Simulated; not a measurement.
# Ge2YbNi2, PBE: a self-consistent calculation at fixed positions

Program: an electronic-structure code (development build), plane waves with its own PAW datasets. The cell is a known structure type with other elements put in, then strained and with its atoms displaced. It was generated, and needn't be a real material.

## Input

Lengths are in Å, energies in eV and positions fractional. Keys for the starting density, mixing and convergence are left out.

```yaml
crystal:
  lattice:
    - [0.125196, 3.835653, -0.036735]
    - [3.828802, 0.125196, -0.02688]
    - [2.010302, 2.025937, -4.831239]
  atoms:
    - { symbol: Ge, position: [0.333351, 0.419231, 0.262056] }
    - { symbol: Ge, position: [0.668491, 0.674163, 0.726198] }
    - { symbol: Yb, position: [0.992528, 0.969472, 0.048406] }
    - { symbol: Ni, position: [0.795821, 0.236188, 0.481335] }
    - { symbol: Ni, position: [0.303759, 0.757427, 0.50446] }
kpoints:
  mp_grid: { grid: [5, 5, 4], shift: [0.5, 0.5, 0.5] }
magnetization:
  spin_polarized: false
scf:
  occupations: { method: fermi_dirac }
  lower_state_search: "off"
hamiltonian:
  pseudopotentials: { kind: paw }
  xc: pbe
basis:
  ecutwfc: 420
```

## Result

- Free energy: -34064.8531 eV per cell, -6812.9706 eV per atom (its zero depends on the PAW datasets)
- Energy extrapolated to zero smearing: -34064.7729 eV per cell
- Valence electrons: 88
- k-points at the start of the run: 50
- Spin: not polarised

Electrons near each atom are the smooth valence density's integral over a sphere (radii in Å: Ge 1.40, Yb 1.40, Ni 1.38). The spheres may overlap, only waves up to 11 Å⁻¹ are summed, and the values aren't ionic charges.

| Atom | Electrons |
|---|---|
| Ge 1 | 14.05 |
| Ge 2 | 13.85 |
| Yb 3 | 22.26 |
| Ni 4 | 18.70 |
| Ni 5 | 18.42 |

Long-wave Fourier components of the smooth valence density, as the integral over the cell of the density times exp(-iG·r), in electrons:

| h k l | d, Å | Re | Im |
|---|---|---|---|
| 0 0 1 | 4.798 | -15.3 | -7.62 |
| 1 0 1 | 3.579 | 3.09 | -5.92 |
| 0 1 1 | 3.567 | 0.80 | 1.16 |
| 0 1 0 | 3.535 | 5.51 | 7.75 |
| 1 0 0 | 3.534 | 6.83 | 1.12 |
| 1 1 1 | 2.798 | 8.17 | 0.62 |
| 1 -1 0 | 2.621 | 7.39 | 11.1 |
| 1 0 2 | 2.478 | 19.7 | -5.93 |
| 0 1 2 | 2.469 | 32.3 | -8.40 |
| 1 1 2 | 2.442 | 37.4 | -10.1 |
| 0 1 -1 | 2.438 | 25.3 | 2.40 |
| 1 0 -1 | 2.433 | 27.8 | 4.65 |
| 0 0 2 | 2.399 | 18.7 | -7.12 |
| 1 1 0 | 2.393 | 32.0 | -2.20 |

This state isn't known to be the ground state. Spin polarisation was switched off, and a magnetic state may lie much lower.
